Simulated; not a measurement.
# O2S2La2Ag2, r2SCAN: a self-consistent calculation at fixed positions

Program: an electronic-structure code (development build), plane waves with its own PAW datasets. The cell is a known structure type with other elements put in, at an estimated volume, with no exact symmetry. It was generated, and needn't be a real material.

## Input

Lengths are in Å, energies in eV and positions fractional. Keys for the starting density, mixing and convergence are left out.

```yaml
crystal:
  lattice:
    - [4.07865148, -0.04317097, 0.03195794]
    - [-0.04317097, 4.29213544, -0.0165541]
    - [0.06811373, -0.03528405, 8.85852159]
  atoms:
    - { symbol: O, position: [0.258942, 0.760331, 0.999205], spin: 0.125 }
    - { symbol: O, position: [0.748216, 0.234276, 0.001069], spin: 0.125 }
    - { symbol: S, position: [0.280633, 0.240647, 0.665388], spin: 0.125 }
    - { symbol: S, position: [0.71851, 0.7744, 0.336177], spin: 0.125 }
    - { symbol: La, position: [0.252637, 0.241641, 0.138973], spin: 0.125 }
    - { symbol: La, position: [0.763595, 0.739595, 0.835637], spin: 0.125 }
    - { symbol: Ag, position: [0.255672, 0.76554, 0.512535], spin: 0.125 }
    - { symbol: Ag, position: [0.73226, 0.247215, 0.506455], spin: 0.125 }
kpoints:
  mp_grid: { grid: [5, 4, 2], shift: [0.0, 0.0, 0.0] }
magnetization:
  spin_polarized: true
scf:
  occupations: { method: fermi_dirac, width: 0.02 }
hamiltonian:
  pseudopotentials: { kind: paw }
  xc: r2scan
basis:
  ecutwfc: 500
total_charge: 1.0
```

## Result

- Free energy: -30707.4774 eV per cell, -3838.4347 eV per atom (its zero depends on the PAW datasets)
- Energy extrapolated to zero smearing: -30707.4739 eV per cell
- Valence electrons: 83
- k-points at the start of the run: 22
- Spin: collinear
- Total spin moment of the cell: about 0.1 μB

Electrons near each atom are the smooth valence density's integral over a sphere (radii in Å: O 0.95, S 1.32, La 1.40, Ag 1.40). The spheres may overlap, only waves up to 11 Å⁻¹ are summed, and the values aren't ionic charges. The spin moments are the program's own, from other spheres that don't overlap.

| Atom | Electrons | Spin moment, μB |
|---|---|---|
| O 1 | 5.62 | 0.01 |
| O 2 | 5.64 | 0.01 |
| S 3 | 5.40 | 0.02 |
| S 4 | 5.26 | 0.03 |
| La 5 | 8.10 | 0.00 |
| La 6 | 8.02 | 0.00 |
| Ag 7 | 18.14 | 0.01 |
| Ag 8 | 18.17 | 0.01 |

Long-wave Fourier components of the smooth valence density, as its integral over the cell times exp(-iG·r), in electrons:

| h k l | d, Å | Re | Im |
|---|---|---|---|
| 0 0 1 | 8.857 | -18.6 | 3.01 |
| 0 0 2 | 4.429 | 33.6 | -4.39 |
| 0 1 0 | 4.291 | 3.44 | -0.11 |
| 1 0 0 | 4.078 | -3.68 | -0.12 |
| 0 1 -1 | 3.873 | 2.25 | 0.07 |
| 0 1 1 | 3.850 | -4.67 | -1.38 |
| 1 0 1 | 3.726 | 0.47 | -0.33 |
| 1 0 -1 | 3.683 | 4.76 | -1.06 |
| 0 1 -2 | 3.094 | 13.8 | -0.89 |
| 0 1 2 | 3.070 | -9.59 | -1.75 |
| 1 0 2 | 3.023 | -14.8 | -0.55 |
| 1 -1 0 | 2.987 | -21.4 | -2.24 |
| 1 0 -2 | 2.977 | 10.8 | -1.57 |
| 0 0 3 | 2.953 | -17.7 | 2.58 |

This state isn't known to be the ground state.
